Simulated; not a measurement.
# Sr6P8, PBE: a self-consistent calculation at fixed positions

Program: an electronic-structure code (development build), plane waves with its own PAW datasets. The cell is strained, with displaced atoms. It was generated, and needn't be a real material.

## Input

Lengths are in Å, energies in eV and positions fractional. Keys for the starting density, mixing and convergence are left out.

```yaml
crystal:
  lattice:
    - [-7.4008, -0.070484, 3.029381]
    - [-0.008512, -0.121925, 6.037917]
    - [0.007311, 8.814273, 2.837584]
  atoms:
    - { symbol: Sr, position: [0.989133, 0.235172, 0.996302] }
    - { symbol: Sr, position: [0.523275, 0.492517, 0.491463] }
    - { symbol: P, position: [0.842093, 0.819096, 0.990634] }
    - { symbol: P, position: [0.146441, 0.677716, 0.993993] }
    - { symbol: P, position: [0.651545, 0.927471, 0.499803] }
    - { symbol: P, position: [0.327371, 0.072452, 0.497589] }
    - { symbol: Sr, position: [0.50151, 0.15686, 0.166753] }
    - { symbol: Sr, position: [0.491639, 0.830309, 0.852192] }
    - { symbol: Sr, position: [0.000224, 0.910858, 0.661984] }
    - { symbol: Sr, position: [0.033687, 0.54757, 0.328131] }
    - { symbol: P, position: [0.323403, 0.4167, 0.848617] }
    - { symbol: P, position: [0.696314, 0.597812, 0.145411] }
    - { symbol: P, position: [0.186766, 0.008811, 0.360392] }
    - { symbol: P, position: [0.820743, 0.523029, 0.647472] }
kpoints:
  mp_grid: { grid: [3, 4, 2], shift: [0.0, 0.5, 0.5] }
magnetization:
  spin_polarized: false
scf:
  occupations: { method: fermi_dirac }
  lower_state_search: "off"
hamiltonian:
  pseudopotentials: { kind: paw }
  xc: pbe
basis:
  ecutwfc: 420
```

## Result

- Free energy: -27323.3519 eV per cell, -1951.6680 eV per atom (its zero depends on the PAW datasets)
- Energy extrapolated to zero smearing: -27323.3479 eV per cell
- Valence electrons: 100
- k-points at the start of the run: 12
- Spin: not polarised

Electrons near each atom are the smooth valence density's integral over a sphere (radii in Å: Sr 1.40, P 1.39). The spheres may overlap, only waves up to 11 Å⁻¹ are summed, and the values aren't ionic charges.

| Atom | Electrons |
|---|---|
| Sr 1 | 8.02 |
| Sr 2 | 8.02 |
| P 3 | 4.69 |
| P 4 | 4.62 |
| P 5 | 4.47 |
| P 6 | 4.85 |
| Sr 7 | 8.02 |
| Sr 8 | 8.01 |
| Sr 9 | 8.03 |
| Sr 10 | 8.04 |
| P 11 | 4.41 |
| P 12 | 4.56 |
| P 13 | 4.82 |
| P 14 | 4.40 |

Long-wave Fourier components of the smooth valence density, as its integral over the cell times exp(-iG·r), in electrons:

| h k l | d, Å | Re | Im |
|---|---|---|---|
| 0 0 1 | 8.870 | 0.66 | -0.47 |
| 1 0 0 | 7.396 | 0.53 | -0.30 |
| 1 0 -1 | 5.688 | 4.70 | -0.23 |
| 1 0 1 | 5.674 | 2.87 | 1.79 |
| 1 1 0 | 5.394 | -7.64 | -1.54 |
| 0 1 0 | 5.381 | 0.34 | 6.00 |
| 1 1 1 | 5.276 | -0.56 | 9.22 |
| 0 1 1 | 5.269 | -7.75 | 2.50 |
| 0 0 2 | 4.435 | 10.7 | 1.94 |
| 1 1 -1 | 4.144 | -7.93 | -8.95 |
| 0 1 -1 | 4.135 | 10.0 | -7.02 |
| 1 1 2 | 3.987 | 10.6 | -10.2 |
| 0 1 2 | 3.987 | -4.97 | -7.30 |
| 1 0 -2 | 3.808 | -11.6 | 3.32 |

This state isn't known to be the ground state.
